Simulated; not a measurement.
# BiAgRb2Cr6, r2SCAN: a self-consistent calculation at fixed positions

Program: an electronic-structure code (development build), plane waves with its own PAW datasets. The cell is a known structure type with other elements put in, then strained and with its atoms displaced. It was generated, and needn't be a real material.

## Input

Lengths are in Å, energies in eV and positions fractional. Keys for the starting density, mixing and convergence are left out.

```yaml
crystal:
  lattice:
    - [-0.009082, 4.495474, 4.471768]
    - [4.987209, -0.073867, 4.536553]
    - [4.893254, 4.466306, 0.020087]
  atoms:
    - { symbol: Bi, position: [0.982047, 0.007849, 0.998828] }
    - { symbol: Ag, position: [0.494814, 0.497028, 0.4993] }
    - { symbol: Rb, position: [0.244953, 0.241685, 0.256623] }
    - { symbol: Rb, position: [0.737367, 0.747627, 0.751338] }
    - { symbol: Cr, position: [0.252607, 0.746712, 0.262009] }
    - { symbol: Cr, position: [0.240775, 0.752907, 0.750437] }
    - { symbol: Cr, position: [0.74815, 0.249766, 0.74491] }
    - { symbol: Cr, position: [0.750252, 0.247495, 0.258951] }
    - { symbol: Cr, position: [0.2481, 0.262742, 0.73952] }
    - { symbol: Cr, position: [0.755829, 0.737276, 0.25643] }
kpoints:
  mp_grid: { grid: [4, 4, 4], shift: [0.0, 0.5, 0.5] }
magnetization:
  spin_polarized: false
scf:
  occupations: { method: fermi_dirac }
  lower_state_search: "off"
hamiltonian:
  pseudopotentials: { kind: paw }
  xc: r2scan
basis:
  ecutwfc: 500
```

## Result

- Free energy: -46836.6487 eV per cell, -4683.6649 eV per atom (its zero depends on the PAW datasets)
- Energy extrapolated to zero smearing: -46836.2196 eV per cell
- Valence electrons: 136
- k-points at the start of the run: 32
- Spin: not polarised

Electrons near each atom are the smooth valence density's integral over a sphere (radii in Å: Bi 1.40, Ag 1.40, Rb 1.40, Cr 1.40). The spheres may overlap, only waves up to 11 Å⁻¹ are summed, and the values aren't ionic charges.

| Atom | Electrons |
|---|---|
| Bi 1 | 13.93 |
| Ag 2 | 19.16 |
| Rb 3 | 7.60 |
| Rb 4 | 7.59 |
| Cr 5 | 13.49 |
| Cr 6 | 13.12 |
| Cr 7 | 13.63 |
| Cr 8 | 13.18 |
| Cr 9 | 13.58 |
| Cr 10 | 13.58 |

Long-wave Fourier components of the smooth valence density, as its integral over the cell times exp(-iG·r), in electrons:

| h k l | d, Å | Re | Im |
|---|---|---|---|
| 0 1 0 | 5.444 | -6.00 | -0.91 |
| 1 0 0 | 5.344 | -3.88 | 0.82 |
| 1 1 1 | 5.331 | -6.64 | -0.02 |
| 0 0 1 | 5.306 | -7.97 | 0.06 |
| 0 1 1 | 4.943 | 38.5 | 0.57 |
| 1 0 1 | 4.517 | 37.2 | 2.07 |
| 1 1 0 | 4.493 | 37.3 | 1.54 |
| 1 -1 0 | 3.371 | 11.7 | 1.27 |
| 1 2 1 | 3.355 | 11.8 | 2.15 |
| 1 1 2 | 3.299 | 11.7 | 3.45 |
| 1 0 -1 | 3.296 | 11.5 | 1.78 |
| 0 1 -1 | 3.201 | 11.2 | 0.39 |
| 2 1 1 | 3.170 | 10.7 | 4.79 |
| 0 2 1 | 2.964 | -6.28 | -1.27 |

This state isn't known to be the ground state.
